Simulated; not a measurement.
# SnMn3N, PBEsol with on-site exact exchange: a self-consistent calculation at fixed positions

Program: an electronic-structure code (development build), plane waves with its own PAW datasets. The cell is strained, with displaced atoms. It was generated, and needn't be a real material.

## Input

Lengths are in Å, energies in eV and positions fractional. Keys for the starting density, mixing and convergence are left out.

```yaml
crystal:
  lattice:
    - [4.047052, 0.015173, -0.032632]
    - [0.015173, 4.093237, 0.012957]
    - [-0.032632, 0.012957, 3.994692]
  atoms:
    - { symbol: Sn, position: [0.048599, 0.023056, 0.006543] }
    - { symbol: Mn, position: [0.978397, 0.528894, 0.583755] }
    - { symbol: Mn, position: [0.519191, 0.005597, 0.462933] }
    - { symbol: Mn, position: [0.480634, 0.454631, 0.011956] }
    - { symbol: "N", position: [0.443299, 0.533782, 0.557062] }
kpoints:
  mp_grid: { grid: [5, 5, 5], shift: [0.0, 0.5, 0.5] }
magnetization:
  spin_polarized: true
scf:
  occupations: { method: fermi_dirac }
hamiltonian:
  pseudopotentials: { kind: paw }
  xc: pbesol
  hubbard:
    projectors: all-electron-ortho-atomic
    sites: [{ species: Mn, l: d, exx: { coeff: 0.23 } }]
basis:
  ecutwfc: 420
```

## Result

- Free energy: -17916.5551 eV per cell, -3583.3110 eV per atom (its zero depends on the PAW datasets)
- Energy extrapolated to zero smearing: -17916.5253 eV per cell
- Valence electrons: 64
- k-points at the start of the run: 63
- Spin: collinear
- Total spin moment of the cell: about 4.2 μB

Electrons near each atom are the smooth valence density's integral over a sphere (radii in Å: Sn 1.40, Mn 1.40, N 1.02). The spheres may overlap, only waves up to 11 Å⁻¹ are summed, and the values aren't ionic charges. The spin moments are the program's own, from other spheres that don't overlap.

| Atom | Electrons | Spin moment, μB |
|---|---|---|
| Sn 1 | 12.71 | -0.03 |
| Mn 2 | 14.74 | 3.35 |
| Mn 3 | 14.56 | 3.55 |
| Mn 4 | 14.90 | -3.20 |
| N 5 | 5.13 | -0.02 |

Long-wave Fourier components of the smooth valence density, as its integral over the cell times exp(-iG·r), in electrons:

| h k l | d, Å | Re | Im |
|---|---|---|---|
| 0 1 0 | 4.093 | -5.23 | -2.27 |
| 1 0 0 | 4.047 | -6.02 | -2.88 |
| 0 0 1 | 3.994 | -3.63 | 3.34 |
| 1 1 0 | 2.889 | -0.41 | 3.11 |
| 0 1 1 | 2.868 | -1.58 | -13.9 |
| 1 -1 0 | 2.867 | 0.90 | -3.40 |
| 1 0 -1 | 2.866 | 1.72 | -11.5 |
| 0 1 -1 | 2.849 | 1.43 | 2.19 |
| 1 0 1 | 2.820 | 1.27 | 1.83 |
| 1 1 -1 | 2.349 | 26.8 | 0.90 |
| 1 -1 -1 | 2.347 | 27.4 | 0.04 |
| 1 1 1 | 2.333 | 26.9 | -3.58 |
| 1 -1 1 | 2.312 | 28.7 | -4.35 |
| 0 2 0 | 2.046 | 28.4 | -1.54 |

This state isn't known to be the ground state.
